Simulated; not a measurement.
# O4BrGdBi2, PBE +U: a self-consistent calculation at fixed positions

Program: an electronic-structure code (development build), plane waves with its own PAW datasets. The cell is strained, with displaced atoms. It was generated, and needn't be a real material.

## Input

Lengths are in Å, energies in eV and positions fractional. Keys for the starting density, mixing and convergence are left out.

```yaml
crystal:
  lattice:
    - [4.013082, 0.100846, -0.024308]
    - [0.100846, 3.998312, -0.046024]
    - [-0.05723, -0.108356, 9.662227]
  atoms:
    - { symbol: O, position: [0.496953, 0.994909, 0.845034] }
    - { symbol: O, position: [0.007853, 0.50676, 0.843704] }
    - { symbol: O, position: [0.508279, 0.993682, 0.151642] }
    - { symbol: O, position: [0.993652, 0.497125, 0.151554] }
    - { symbol: Br, position: [0.997715, 0.00088, 0.502913] }
    - { symbol: Gd, position: [0.006117, 0.005913, 0.00282], spin: 7.0 }
    - { symbol: Bi, position: [0.505391, 0.497541, 0.72321] }
    - { symbol: Bi, position: [0.496192, 0.503149, 0.27296] }
kpoints:
  mp_grid: { grid: [5, 5, 2], shift: [0.5, 0.0, 0.0] }
magnetization:
  spin_polarized: true
scf:
  occupations: { method: fermi_dirac, width: 0.0142 }
hamiltonian:
  pseudopotentials: { kind: paw }
  xc: pbe
  hubbard:
    sites: [{ species: Gd, l: f, u_eff: 5.37 }]
    projectors: all-electron-ortho-atomic
basis:
  ecutwfc: 420
```

## Result

- Free energy: -39183.3516 eV per cell, -4897.9190 eV per atom (its zero depends on the PAW datasets)
- Energy extrapolated to zero smearing: -39183.3516 eV per cell
- Valence electrons: 79
- k-points at the start of the run: 26
- Spin: collinear
- Total spin moment of the cell: about 7.0 μB

Electrons near each atom are the smooth valence density's integral over a sphere (radii in Å: O 0.95, Br 1.40, Gd 1.40, Bi 1.40). The spheres may overlap, only waves up to 11 Å⁻¹ are summed, and the values aren't ionic charges. The spin moments are the program's own, from other spheres that don't overlap.

| Atom | Electrons | Spin moment, μB |
|---|---|---|
| O 1 | 5.61 | -0.01 |
| O 2 | 5.61 | -0.01 |
| O 3 | 5.63 | -0.01 |
| O 4 | 5.63 | -0.01 |
| Br 5 | 6.04 | 0.00 |
| Gd 6 | 15.56 | 6.89 |
| Bi 7 | 12.59 | 0.00 |
| Bi 8 | 12.59 | 0.00 |

Eigenvalues of the Hubbard occupation matrices (spin up; spin down):

- Gd 6 4f: 1.00 1.00 1.00 1.00 1.00 1.00 1.00; 0.00 0.00 0.00 0.01 0.01 0.01 0.02

Long-wave Fourier components of the smooth valence density, as its integral over the cell times exp(-iG·r), in electrons:

| h k l | d, Å | Re | Im |
|---|---|---|---|
| 0 0 1 | 9.660 | 19.4 | -0.03 |
| 0 0 2 | 4.830 | -9.98 | -1.36 |
| 1 0 0 | 4.009 | -2.80 | -0.21 |
| 0 1 0 | 3.994 | -2.80 | 0.05 |
| 0 1 -1 | 3.720 | 11.2 | -0.01 |
| 1 0 -1 | 3.717 | 11.1 | -0.38 |
| 1 0 1 | 3.688 | 11.3 | -0.56 |
| 0 1 1 | 3.662 | 11.3 | -0.28 |
| 0 0 3 | 3.220 | -3.03 | -0.83 |
| 0 1 -2 | 3.112 | 29.6 | -0.53 |
| 1 0 -2 | 3.102 | 28.2 | -0.31 |
| 1 0 2 | 3.068 | 29.5 | -0.60 |
| 0 1 2 | 3.045 | 28.3 | -0.66 |
| 1 1 0 | 2.903 | 10.1 | -0.87 |

This state isn't known to be the ground state.
